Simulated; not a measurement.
# S6P2Tl2, a composed functional: a self-consistent calculation at fixed positions

Program: an electronic-structure code (development build), plane waves with its own PAW datasets. The cell is strained, with displaced atoms. It was generated, and needn't be a real material.

## Input

Lengths are in Å, energies in eV and positions fractional. Keys for the starting density, mixing and convergence are left out.

```yaml
crystal:
  lattice:
    - [0.051864, 6.99455, -0.017174]
    - [4.048172, -3.478667, 4.625205]
    - [4.139116, 3.538357, -4.659574]
  atoms:
    - { symbol: S, position: [0.500557, 0.303897, 0.313711] }
    - { symbol: S, position: [0.492826, 0.688812, 0.699525] }
    - { symbol: P, position: [0.340561, 0.327801, 0.658144] }
    - { symbol: P, position: [0.660983, 0.663897, 0.329014] }
    - { symbol: Tl, position: [0.999611, 0.729731, 0.73422] }
    - { symbol: Tl, position: [0.976383, 0.245278, 0.263731] }
    - { symbol: S, position: [0.450377, 0.229537, 0.783032] }
    - { symbol: S, position: [0.000292, 0.220537, 0.760185] }
    - { symbol: S, position: [0.522599, 0.797456, 0.239296] }
    - { symbol: S, position: [0.035274, 0.783544, 0.207121] }
kpoints:
  mp_grid: { grid: [3, 3, 3], shift: [0.0, 0.0, 0.0] }
magnetization:
  spin_polarized: false
scf:
  occupations: { method: tetrahedron }
  lower_state_search: "off"
hamiltonian:
  pseudopotentials: { kind: paw }
  xc: { exchange: { pbe: 0.2, b88: 0.8 }, correlation: lyp }
basis:
  ecutwfc: 420
```

## Result

- Free energy: -29883.4558 eV per cell, -2988.3456 eV per atom (its zero depends on the PAW datasets)
- Valence electrons: 72
- k-points at the start of the run: 14
- Spin: not polarised

Electrons near each atom are the smooth valence density's integral over a sphere (radii in Å: S 1.32, P 1.39, Tl 1.40). The spheres may overlap, only waves up to 11 Å⁻¹ are summed, and the values aren't ionic charges.

| Atom | Electrons |
|---|---|
| S 1 | 5.44 |
| S 2 | 5.34 |
| P 3 | 5.87 |
| P 4 | 5.07 |
| Tl 5 | 11.11 |
| Tl 6 | 11.12 |
| S 7 | 5.60 |
| S 8 | 5.55 |
| S 9 | 5.35 |
| S 10 | 5.30 |

Long-wave Fourier components of the smooth valence density, as the integral over the cell of the density times exp(-iG·r), in electrons:

| h k l | d, Å | Re | Im |
|---|---|---|---|
| 0 0 1 | 6.161 | -6.33 | 0.13 |
| 0 1 0 | 6.110 | -4.20 | -0.47 |
| 1 -1 1 | 5.595 | 8.44 | 1.38 |
| 1 0 0 | 5.570 | 7.91 | -0.47 |
| 1 0 1 | 5.356 | 11.4 | 0.10 |
| 1 -1 0 | 5.279 | 8.39 | -0.21 |
| 0 1 -1 | 4.634 | 8.47 | 3.01 |
| 0 1 1 | 4.093 | -2.60 | -1.52 |
| 1 -1 2 | 3.520 | -1.92 | -0.57 |
| 2 -1 1 | 3.497 | 13.2 | 0.60 |
| 1 1 0 | 3.489 | -0.11 | -0.09 |
| 1 0 -1 | 3.486 | -3.06 | -0.61 |
| 1 -2 1 | 3.479 | -2.19 | 0.24 |
| 1 0 2 | 3.330 | -12.4 | -2.61 |

This state isn't known to be the ground state.
